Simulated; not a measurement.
# Pb16Ti8, r2SCAN: a self-consistent calculation at fixed positions

Program: an electronic-structure code (development build), plane waves with its own PAW datasets. The cell is disordered. It was generated, and needn't be a real material.

## Input

Lengths are in Å, energies in eV and positions fractional. Keys for the starting density, mixing and convergence are left out.

```yaml
crystal:
  lattice:
    - [8.999056, -0.79603, 0.528181]
    - [0.71785, 8.585428, 0.695808]
    - [-0.204595, -0.632243, 8.458701]
  atoms:
    - { symbol: Pb, position: [0.639486, 0.604028, 0.535644] }
    - { symbol: Pb, position: [0.245563, 0.081931, 0.993735] }
    - { symbol: Pb, position: [0.068073, 0.323151, 0.168823] }
    - { symbol: Pb, position: [0.686589, 0.815194, 0.002293] }
    - { symbol: Pb, position: [0.842384, 0.646744, 0.254246] }
    - { symbol: Pb, position: [0.583468, 0.27251, 0.462685] }
    - { symbol: Pb, position: [0.431527, 0.071279, 0.696437] }
    - { symbol: Pb, position: [0.065433, 0.607018, 0.632052] }
    - { symbol: Pb, position: [0.449368, 0.742654, 0.790542] }
    - { symbol: Pb, position: [0.923079, 0.035379, 0.070267] }
    - { symbol: Pb, position: [0.499752, 0.298319, 0.946697] }
    - { symbol: Pb, position: [0.74587, 0.330321, 0.158714] }
    - { symbol: Pb, position: [0.29232, 0.827351, 0.502592] }
    - { symbol: Pb, position: [0.894298, 0.374261, 0.467221] }
    - { symbol: Pb, position: [0.160774, 0.274211, 0.660304] }
    - { symbol: Pb, position: [0.892282, 0.029474, 0.435255] }
    - { symbol: Ti, position: [0.762709, 0.152381, 0.760106] }
    - { symbol: Ti, position: [0.05027, 0.943972, 0.740189] }
    - { symbol: Ti, position: [0.788332, 0.510006, 0.843842] }
    - { symbol: Ti, position: [0.147864, 0.779952, 0.159076] }
    - { symbol: Ti, position: [0.294165, 0.141793, 0.346507] }
    - { symbol: Ti, position: [0.23128, 0.508603, 0.920695] }
    - { symbol: Ti, position: [0.288506, 0.506859, 0.358104] }
    - { symbol: Ti, position: [0.582983, 0.933067, 0.330866] }
kpoints:
  mp_grid: { grid: [2, 2, 2], shift: [0.0, 0.5, 0.5] }
magnetization:
  spin_polarized: false
scf:
  occupations: { method: fermi_dirac }
  lower_state_search: "off"
hamiltonian:
  pseudopotentials: { kind: paw }
  xc: r2scan
basis:
  ecutwfc: 500
```

## Result

- Free energy: -210753.0285 eV per cell, -8781.3762 eV per atom (its zero depends on the PAW datasets)
- Energy extrapolated to zero smearing: -210752.5663 eV per cell
- Valence electrons: 320
- k-points at the start of the run: 4
- Spin: not polarised

Electrons near each atom are the smooth valence density's integral over a sphere (radii in Å: Pb 1.40, Ti 1.40). The spheres may overlap, only waves up to 11 Å⁻¹ are summed, and the values aren't ionic charges.

| Atom | Electrons |
|---|---|
| Pb 1 | 12.13 |
| Pb 2 | 12.19 |
| Pb 3 | 12.23 |
| Pb 4 | 12.13 |
| Pb 5 | 12.12 |
| Pb 6 | 12.19 |
| Pb 7 | 12.22 |
| Pb 8 | 12.18 |
| Pb 9 | 12.13 |
| Pb 10 | 12.19 |
| Pb 11 | 12.13 |
| Pb 12 | 12.21 |
| Pb 13 | 12.20 |
| Pb 14 | 12.26 |
| Pb 15 | 12.12 |
| Pb 16 | 12.08 |
| Ti 17 | 10.49 |
| Ti 18 | 10.51 |
| Ti 19 | 10.45 |
| Ti 20 | 10.43 |
| Ti 21 | 10.54 |
| Ti 22 | 10.50 |
| Ti 23 | 10.44 |
| Ti 24 | 10.46 |

Long-wave Fourier components of the smooth valence density, as its integral over the cell times exp(-iG·r), in electrons:

| h k l | d, Å | Re | Im |
|---|---|---|---|
| 1 0 0 | 9.042 | 11.2 | 0.10 |
| 0 1 0 | 8.643 | 4.63 | -21.2 |
| 0 0 1 | 8.478 | -13.0 | 1.40 |
| 1 0 1 | 6.314 | 18.2 | -13.9 |
| 1 -1 0 | 6.249 | -10.0 | -6.53 |
| 1 1 0 | 6.247 | -3.50 | -13.8 |
| 0 1 1 | 6.065 | 2.29 | 1.31 |
| 1 0 -1 | 6.062 | -8.65 | 18.3 |
| 0 1 -1 | 6.040 | 11.4 | -3.34 |
| 1 1 1 | 5.106 | 3.63 | 12.2 |
| 1 -1 1 | 5.091 | 24.5 | -1.37 |
| 1 -1 -1 | 4.971 | 20.3 | 4.71 |
| 1 1 -1 | 4.956 | -4.68 | 2.48 |
| 2 0 0 | 4.521 | -25.4 | -4.61 |

This state isn't known to be the ground state.
